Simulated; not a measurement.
# NdGe6Fe6, a composed functional: a self-consistent calculation at fixed positions

Program: an electronic-structure code (development build), plane waves with its own PAW datasets. The cell is a known structure type with other elements put in, then strained and with its atoms displaced. It was generated, and needn't be a real material.

## Input

Lengths are in Å, energies in eV and positions fractional. Keys for the starting density, mixing and convergence are left out.

```yaml
crystal:
  lattice:
    - [5.231671, -0.121058, 0.090085]
    - [-2.720675, 4.693394, -0.037246]
    - [0.143687, 0.01436, 8.031207]
  atoms:
    - { symbol: Nd, position: [0.080282, 0.03282, 0.007259], spin: 3.0 }
    - { symbol: Ge, position: [0.371162, 0.692947, 0.46898] }
    - { symbol: Ge, position: [0.614168, 0.293235, 0.490269] }
    - { symbol: Ge, position: [0.325529, 0.686375, 0.995554] }
    - { symbol: Ge, position: [0.622635, 0.303058, 0.025957] }
    - { symbol: Ge, position: [0.996839, 0.014182, 0.312514] }
    - { symbol: Ge, position: [0.013906, 0.003631, 0.639471] }
    - { symbol: Fe, position: [0.508289, 0.023491, 0.215696], spin: -4.0 }
    - { symbol: Fe, position: [0.503224, 0.539607, 0.250231], spin: 4.0 }
    - { symbol: Fe, position: [0.978664, 0.517059, 0.244486], spin: 4.0 }
    - { symbol: Fe, position: [0.002881, 0.590464, 0.771223], spin: -4.0 }
    - { symbol: Fe, position: [0.514984, 0.490292, 0.723166], spin: -4.0 }
    - { symbol: Fe, position: [0.490215, 0.949468, 0.720333], spin: -4.0 }
kpoints:
  mp_grid: { grid: [4, 4, 3], shift: [0.5, 0.5, 0.0] }
magnetization:
  spin_polarized: true
scf:
  occupations: { method: fermi_dirac }
hamiltonian:
  pseudopotentials: { kind: paw }
  xc: { exchange: b88, correlation: pbe }
basis:
  ecutwfc: 420
```

## Result

- Free energy: -60113.0189 eV per cell, -4624.0784 eV per atom (its zero depends on the PAW datasets)
- Energy extrapolated to zero smearing: -60112.7920 eV per cell
- Valence electrons: 194
- k-points at the start of the run: 24
- Spin: collinear
- Total spin moment of the cell: about 1.1 μB

Electrons near each atom are the smooth valence density's integral over a sphere (radii in Å: Nd 1.40, Ge 1.40, Fe 1.40). The spheres may overlap, only waves up to 11 Å⁻¹ are summed, and the values aren't ionic charges. The spin moments are the program's own, from other spheres that don't overlap.

| Atom | Electrons | Spin moment, μB |
|---|---|---|
| Nd 1 | 11.99 | 2.97 |
| Ge 2 | 13.26 | -0.01 |
| Ge 3 | 13.13 | 0.01 |
| Ge 4 | 13.34 | 0.01 |
| Ge 5 | 13.78 | 0.00 |
| Ge 6 | 13.15 | -0.01 |
| Ge 7 | 12.99 | 0.04 |
| Fe 8 | 16.43 | 0.36 |
| Fe 9 | 16.09 | 1.39 |
| Fe 10 | 15.86 | 1.94 |
| Fe 11 | 15.83 | -2.13 |
| Fe 12 | 15.75 | -1.98 |
| Fe 13 | 15.89 | -1.84 |

Long-wave Fourier components of the smooth valence density, as its integral over the cell times exp(-iG·r), in electrons:

| h k l | d, Å | Re | Im |
|---|---|---|---|
| 0 0 1 | 8.027 | -0.51 | -8.02 |
| 1 -1 0 | 4.643 | -14.9 | -11.4 |
| 0 1 0 | 4.629 | -8.13 | 9.78 |
| 1 0 0 | 4.464 | -26.0 | -5.52 |
| 1 -1 1 | 4.070 | -4.51 | -3.86 |
| 0 1 1 | 4.018 | -11.9 | -0.29 |
| 0 0 2 | 4.014 | -33.4 | -13.4 |
| 0 1 -1 | 4.002 | 6.01 | -1.76 |
| 1 -1 -1 | 3.969 | -14.8 | -7.13 |
| 1 0 1 | 3.956 | 6.95 | -4.04 |
| 1 0 -1 | 3.849 | -0.48 | -6.48 |
| 1 -1 2 | 3.081 | -6.65 | 0.68 |
| 0 1 2 | 3.040 | 0.82 | -23.6 |
| 1 0 2 | 3.034 | -2.49 | 2.37 |

This state isn't known to be the ground state. An open f shell has many self-consistent states, and a run often ends in a higher one.
